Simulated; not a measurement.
# Re4B2Ca4, LDA: a self-consistent calculation at fixed positions

Program: an electronic-structure code (development build), plane waves with its own PAW datasets. The cell is a known structure type with other elements put in, at an estimated volume. It was generated, and needn't be a real material.

## Input

Lengths are in Å, energies in eV and positions fractional. Keys for the starting density, mixing and convergence are left out.

```yaml
crystal:
  lattice:
    - [4.69709635, 2.75056066, 0.0]
    - [4.69709635, -2.75056066, 0.0]
    - [1.5260773, 0.0, -7.24865758]
  atoms:
    - { symbol: Re, position: [0.26294, 0.99504, 0.99585] }
    - { symbol: Re, position: [0.00496, 0.73706, 0.50415] }
    - { symbol: Re, position: [0.73706, 0.00496, 0.00415] }
    - { symbol: Re, position: [0.99504, 0.26294, 0.49585] }
    - { symbol: B, position: [0.1086, 0.8914, 0.75] }
    - { symbol: B, position: [0.8914, 0.1086, 0.25] }
    - { symbol: Ca, position: [0.48166, 0.21886, 0.64868] }
    - { symbol: Ca, position: [0.78114, 0.51834, 0.85132] }
    - { symbol: Ca, position: [0.51834, 0.78114, 0.35132] }
    - { symbol: Ca, position: [0.21886, 0.48166, 0.14868] }
kpoints:
  mp_grid: { grid: [4, 4, 3], shift: [0.5, 0.5, 0.0] }
magnetization:
  spin_polarized: false
scf:
  occupations: { method: fermi_dirac }
  lower_state_search: "off"
hamiltonian:
  pseudopotentials: { kind: paw }
  xc: lda
basis:
  ecutwfc: 420
```

## Result

- Free energy: -49813.6804 eV per cell, -4981.3680 eV per atom (its zero depends on the PAW datasets)
- Energy extrapolated to zero smearing: -49813.5025 eV per cell
- Valence electrons: 106
- k-points at the start of the run: 16
- Spin: not polarised

Electrons near each atom are the smooth valence density's integral over a sphere (radii in Å: Re 1.40, B 1.15, Ca 1.40). The spheres may overlap, only waves up to 11 Å⁻¹ are summed, and the values aren't ionic charges.

| Atom | Electrons |
|---|---|
| Re 1 | 13.70 |
| Re 2 | 13.70 |
| Re 3 | 13.70 |
| Re 4 | 13.70 |
| B 5 | 2.53 |
| B 6 | 2.53 |
| Ca 7 | 8.73 |
| Ca 8 | 8.73 |
| Ca 9 | 8.73 |
| Ca 10 | 8.73 |

Long-wave Fourier components of the smooth valence density, as its integral over the cell times exp(-iG·r), in electrons:

| h k l | d, Å | Re | Im |
|---|---|---|---|
| 0 1 0 | 4.721 | 12.5 | 0.00 |
| 1 0 0 | 4.721 | 12.5 | 0.00 |
| 1 1 0 | 4.596 | -7.32 | 0.00 |
| 0 1 1 | 4.162 | 20.3 | 0.00 |
| 1 0 1 | 4.162 | -20.3 | 0.00 |
| 0 1 -1 | 3.777 | 5.98 | 0.00 |
| 1 0 -1 | 3.777 | -5.98 | 0.00 |
| 0 0 2 | 3.624 | 28.3 | 0.00 |
| 1 1 2 | 3.183 | 20.9 | 0.00 |
| 0 1 2 | 3.034 | 4.73 | 0.00 |
| 1 0 2 | 3.034 | 4.73 | 0.00 |
| 1 -1 0 | 2.751 | -4.61 | 0.00 |
| 0 1 -2 | 2.738 | 24.2 | 0.00 |
| 1 0 -2 | 2.738 | 24.2 | 0.00 |

This state isn't known to be the ground state.
